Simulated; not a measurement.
# Mn2C2O6, a composed functional: a self-consistent calculation at fixed positions

Program: an electronic-structure code (development build), plane waves with its own PAW datasets. The cell matches entry 1548822 of the Crystallography Open Database, at 1.020 times its volume per atom.

## Input

Lengths are in Å, energies in eV and positions fractional. Keys for the starting density, mixing and convergence are left out.

```yaml
crystal:
  lattice:
    - [4.803827, 0.0, 0.0]
    - [-2.401913, 4.160237, 0.0]
    - [0.0, -2.773488, 5.247675]
  atoms:
    - { symbol: Mn, position: [0.0, 0.0, 0.0] }
    - { symbol: Mn, position: [0.5, 0.0, 0.5] }
    - { symbol: C, position: [0.25, 0.5, 0.75] }
    - { symbol: C, position: [0.75, 0.5, 0.25] }
    - { symbol: O, position: [0.5195, 0.5, 0.75] }
    - { symbol: O, position: [0.25, 0.7695, 0.75] }
    - { symbol: O, position: [0.9805, 0.2305, 0.75] }
    - { symbol: O, position: [0.4805, 0.5, 0.25] }
    - { symbol: O, position: [0.75, 0.2305, 0.25] }
    - { symbol: O, position: [0.0195, 0.7695, 0.25] }
kpoints:
  mp_grid: { grid: [5, 5, 4], shift: [0.0, 0.5, 0.5] }
magnetization:
  spin_polarized: false
scf:
  occupations: { method: fermi_dirac }
  lower_state_search: "off"
hamiltonian:
  pseudopotentials: { kind: paw }
  xc: { exchange: rpw86, correlation: lda }
basis:
  ecutwfc: 420
```

## Result

- Free energy: -11900.7546 eV per cell, -1190.0755 eV per atom (its zero depends on the PAW datasets)
- Energy extrapolated to zero smearing: -11900.5205 eV per cell
- Valence electrons: 74
- k-points at the start of the run: 30
- Spin: not polarised

Electrons near each atom are the smooth valence density's integral over a sphere (radii in Å: Mn 1.40, C 1.06, O 0.95). The spheres may overlap, only waves up to 11 Å⁻¹ are summed, and the values aren't ionic charges.

| Atom | Electrons |
|---|---|
| Mn 1 | 14.11 |
| Mn 2 | 14.11 |
| C 3 | 5.84 |
| C 4 | 5.84 |
| O 5 | 5.95 |
| O 6 | 5.95 |
| O 7 | 5.95 |
| O 8 | 5.95 |
| O 9 | 5.95 |
| O 10 | 5.95 |

Long-wave Fourier components of the smooth valence density, as its integral over the cell times exp(-iG·r), in electrons:

| h k l | d, Å | Re | Im |
|---|---|---|---|
| 0 1 0 | 3.678 | 10.6 | 0.00 |
| 1 -1 1 | 3.678 | 10.6 | 0.00 |
| 1 0 -1 | 3.678 | 10.6 | 0.00 |
| 0 1 -2 | 2.859 | 30.4 | 0.00 |
| 1 0 1 | 2.859 | 30.4 | 0.00 |
| 1 -1 -1 | 2.859 | 30.4 | 0.00 |
| 0 0 2 | 2.624 | -8.78 | 0.00 |
| 1 1 -1 | 2.402 | 11.7 | 0.00 |
| 1 -2 1 | 2.402 | 11.7 | 0.00 |
| 2 -1 0 | 2.402 | 11.7 | 0.00 |
| 1 1 0 | 2.184 | 15.1 | 0.00 |
| 1 1 -2 | 2.184 | -15.1 | 0.00 |
| 1 -2 0 | 2.184 | -15.1 | 0.00 |
| 2 -1 1 | 2.184 | -15.1 | 0.00 |

This state isn't known to be the ground state.
